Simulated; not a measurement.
# K2Fe4Cl6, a composed functional: a self-consistent calculation at fixed positions

Program: an electronic-structure code (development build), plane waves with its own PAW datasets. The cell is a known structure type with other elements put in, then strained and with its atoms displaced. It was generated, and needn't be a real material.

## Input

Lengths are in Å, energies in eV and positions fractional. Keys for the starting density, mixing and convergence are left out.

```yaml
crystal:
  lattice:
    - [4.674841, 5.681834, -0.025687]
    - [4.879591, -5.849748, 0.067903]
    - [-0.024931, 0.045327, -5.613577]
  atoms:
    - { symbol: K, position: [0.678189, 0.335272, 0.746576] }
    - { symbol: K, position: [0.333777, 0.671704, 0.25728] }
    - { symbol: Fe, position: [0.85458, 0.848325, 0.998822] }
    - { symbol: Fe, position: [0.151933, 0.150152, 0.49948] }
    - { symbol: Fe, position: [0.15068, 0.149618, 0.003458] }
    - { symbol: Fe, position: [0.84717, 0.859307, 0.486132] }
    - { symbol: Cl, position: [0.121509, 0.909501, 0.732719] }
    - { symbol: Cl, position: [0.882837, 0.114075, 0.252062] }
    - { symbol: Cl, position: [0.614182, 0.834707, 0.749905] }
    - { symbol: Cl, position: [0.392465, 0.165552, 0.24662] }
    - { symbol: Cl, position: [0.833119, 0.619292, 0.246733] }
    - { symbol: Cl, position: [0.171705, 0.382802, 0.754612] }
kpoints:
  mp_grid: { grid: [3, 3, 3], shift: [0.5, 0.5, 0.5] }
magnetization:
  spin_polarized: false
scf:
  occupations: { method: fermi_dirac }
  lower_state_search: "off"
hamiltonian:
  pseudopotentials: { kind: paw }
  xc: { exchange: pbe, correlation: pbe }
basis:
  ecutwfc: 420
```

## Result

- Free energy: -27477.7945 eV per cell, -2289.8162 eV per atom (its zero depends on the PAW datasets)
- Energy extrapolated to zero smearing: -27477.4210 eV per cell
- Valence electrons: 124
- k-points at the start of the run: 14
- Spin: not polarised

Electrons near each atom are the smooth valence density's integral over a sphere (radii in Å: K 1.40, Fe 1.40, Cl 1.28). The spheres may overlap, only waves up to 11 Å⁻¹ are summed, and the values aren't ionic charges.

| Atom | Electrons |
|---|---|
| K 1 | 7.77 |
| K 2 | 7.77 |
| Fe 3 | 15.69 |
| Fe 4 | 15.82 |
| Fe 5 | 15.75 |
| Fe 6 | 15.75 |
| Cl 7 | 6.35 |
| Cl 8 | 6.31 |
| Cl 9 | 6.32 |
| Cl 10 | 6.32 |
| Cl 11 | 6.33 |
| Cl 12 | 6.32 |

Long-wave Fourier components of the smooth valence density, as its integral over the cell times exp(-iG·r), in electrons:

| h k l | d, Å | Re | Im |
|---|---|---|---|
| 0 1 0 | 7.484 | 35.3 | -0.94 |
| 1 0 0 | 7.229 | 33.4 | 0.02 |
| 1 -1 0 | 5.763 | 56.5 | 0.45 |
| 0 0 1 | 5.613 | -0.72 | -1.54 |
| 1 1 0 | 4.775 | -13.0 | -0.98 |
| 0 1 -1 | 4.527 | -5.05 | 0.89 |
| 0 1 1 | 4.454 | 2.80 | -0.66 |
| 1 0 1 | 4.441 | -1.13 | -0.41 |
| 1 0 -1 | 4.426 | 1.98 | 0.59 |
| 1 -1 1 | 4.053 | 1.21 | -1.93 |
| 1 -1 -1 | 3.989 | -0.76 | -0.49 |
| 0 2 0 | 3.742 | -21.8 | 0.19 |
| 1 1 -1 | 3.652 | -3.44 | -0.14 |
| 1 1 1 | 3.622 | 0.70 | 0.31 |

This state isn't known to be the ground state.
